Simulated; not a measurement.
# Pd3NNd, a composed functional: a self-consistent calculation at fixed positions

Program: an electronic-structure code (development build), plane waves with its own PAW datasets. The cell is a known structure type with other elements put in, at an estimated volume. It was generated, and needn't be a real material.

## Input

Lengths are in Å, energies in eV and positions fractional. Keys for the starting density, mixing and convergence are left out.

```yaml
crystal:
  lattice:
    - [3.950733, 0.0, 0.0]
    - [0.0, 3.950733, 0.0]
    - [0.0, 0.0, 4.999079]
  atoms:
    - { symbol: Pd, position: [0.5, 0.5, 0.1059] }
    - { symbol: "N", position: [0.5, 0.5, 0.662] }
    - { symbol: Pd, position: [0.0, 0.5, 0.5] }
    - { symbol: Pd, position: [0.5, 0.0, 0.5] }
    - { symbol: Nd, position: [0.0, 0.0, 0.0] }
kpoints:
  mp_grid: { grid: [3, 3, 2], shift: [0, 0, 0] }
magnetization:
  spin_polarized: false
scf:
  occupations: { method: fermi_dirac, width: 0.0129 }
hamiltonian:
  pseudopotentials: { kind: paw }
  xc:
    exchange: pbe
    correlation: pbe
    exx: { coeff: 0.493, omega: 0.148 }
basis:
  ecutwfc: 420
```

## Result

The hybrid ran on the mesh above. Its free energy and density were then corrected to a 5×5×4 mesh, by adding the change that a PBE run showed between the two meshes.

- Free energy: -28650.0269 eV per cell, -5730.0054 eV per atom (its zero depends on the PAW datasets)
- Valence electrons: 73
- Spin: not polarised

Electrons near each atom are the smooth valence density's integral over a sphere (radii in Å: Pd 1.40, N 1.02, Nd 1.40). The spheres may overlap, only waves up to 11 Å⁻¹ are summed, and the values aren't ionic charges.

| Atom | Electrons |
|---|---|
| Pd 1 | 17.57 |
| N 2 | 4.75 |
| Pd 3 | 17.59 |
| Pd 4 | 17.60 |
| Nd 5 | 11.55 |

Long-wave Fourier components of the smooth valence density, as its integral over the cell times exp(-iG·r), in electrons:

| h k l | d, Å | Re | Im |
|---|---|---|---|
| 0 0 1 | 4.999 | -10.7 | -5.76 |
| 0 1 0 | 3.951 | -9.17 | 0.00 |
| 1 0 0 | 3.951 | -9.18 | 0.01 |
| 0 1 1 | 3.100 | -0.99 | 4.48 |
| 0 1 -1 | 3.100 | -0.99 | -4.48 |
| 1 0 1 | 3.100 | -0.96 | 4.48 |
| 1 0 -1 | 3.100 | -0.96 | -4.46 |
| 1 1 0 | 2.794 | -1.93 | 0.01 |
| 1 -1 0 | 2.794 | -1.93 | 0.01 |
| 0 0 2 | 2.499 | 25.9 | -12.1 |
| 1 1 1 | 2.439 | 30.4 | -3.61 |
| 1 1 -1 | 2.439 | 30.4 | 3.61 |
| 1 -1 1 | 2.439 | 30.4 | -3.61 |
| 1 -1 -1 | 2.439 | 30.4 | 3.61 |

A later search on this cell and these settings reached a lower state, so the state above isn't the ground state.
